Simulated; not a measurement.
# Nd2Rb2O4, PBE: a self-consistent calculation at fixed positions

Program: an electronic-structure code (development build), plane waves with its own PAW datasets. The cell is strained, with displaced atoms. It was generated, and needn't be a real material.

## Input

Lengths are in Å, energies in eV and positions fractional. Keys for the starting density, mixing and convergence are left out.

```yaml
crystal:
  lattice:
    - [5.360366, 3.138803, -0.074763]
    - [-1.803544, 3.167824, 0.00923]
    - [-0.066965, -2.131424, 6.386662]
  atoms:
    - { symbol: Nd, position: [0.252095, 0.756843, 0.50729] }
    - { symbol: Nd, position: [0.74603, 0.244864, 0.504729] }
    - { symbol: Rb, position: [0.004952, 0.003796, 0.996033] }
    - { symbol: Rb, position: [0.508478, 0.490061, 0.004885] }
    - { symbol: O, position: [0.109138, 0.327613, 0.664049] }
    - { symbol: O, position: [0.604743, 0.83138, 0.657437] }
    - { symbol: O, position: [0.39443, 0.1749, 0.342396] }
    - { symbol: O, position: [0.886634, 0.652159, 0.334975] }
kpoints:
  mp_grid: { grid: [3, 5, 3], shift: [0.5, 0.5, 0.5] }
magnetization:
  spin_polarized: false
scf:
  occupations: { method: fermi_dirac }
  lower_state_search: "off"
hamiltonian:
  pseudopotentials: { kind: paw }
  xc: pbe
basis:
  ecutwfc: 420
```

## Result

- Free energy: -23473.3236 eV per cell, -2934.1654 eV per atom (its zero depends on the PAW datasets)
- Energy extrapolated to zero smearing: -23472.7778 eV per cell
- Valence electrons: 70
- k-points at the start of the run: 23
- Spin: not polarised

Electrons near each atom are the smooth valence density's integral over a sphere (radii in Å: Nd 1.40, Rb 1.40, O 0.95). The spheres may overlap, only waves up to 11 Å⁻¹ are summed, and the values aren't ionic charges.

| Atom | Electrons |
|---|---|
| Nd 1 | 11.75 |
| Nd 2 | 11.76 |
| Rb 3 | 7.51 |
| Rb 4 | 7.51 |
| O 5 | 5.66 |
| O 6 | 5.68 |
| O 7 | 5.66 |
| O 8 | 5.64 |

Long-wave Fourier components of the smooth valence density, as its integral over the cell times exp(-iG·r), in electrons:

| h k l | d, Å | Re | Im |
|---|---|---|---|
| 0 0 1 | 6.377 | -20.7 | 0.78 |
| 1 0 0 | 6.106 | -0.68 | 0.25 |
| 1 0 -1 | 4.880 | 0.21 | -0.29 |
| 1 0 1 | 4.055 | 1.39 | 0.45 |
| 0 1 0 | 3.510 | 0.08 | -0.87 |
| 0 1 -1 | 3.500 | -0.31 | -1.10 |
| 0 0 2 | 3.189 | 14.7 | -1.17 |
| 1 1 -1 | 3.122 | -1.47 | -0.59 |
| 1 -1 0 | 3.094 | -2.04 | -0.73 |
| 1 0 -2 | 3.067 | -0.52 | -0.37 |
| 2 0 0 | 3.053 | -1.03 | -0.82 |
| 1 1 0 | 2.994 | 4.42 | -0.71 |
| 2 0 -1 | 2.974 | 4.12 | -0.26 |
| 1 -1 1 | 2.957 | 4.39 | -0.66 |

This state isn't known to be the ground state.
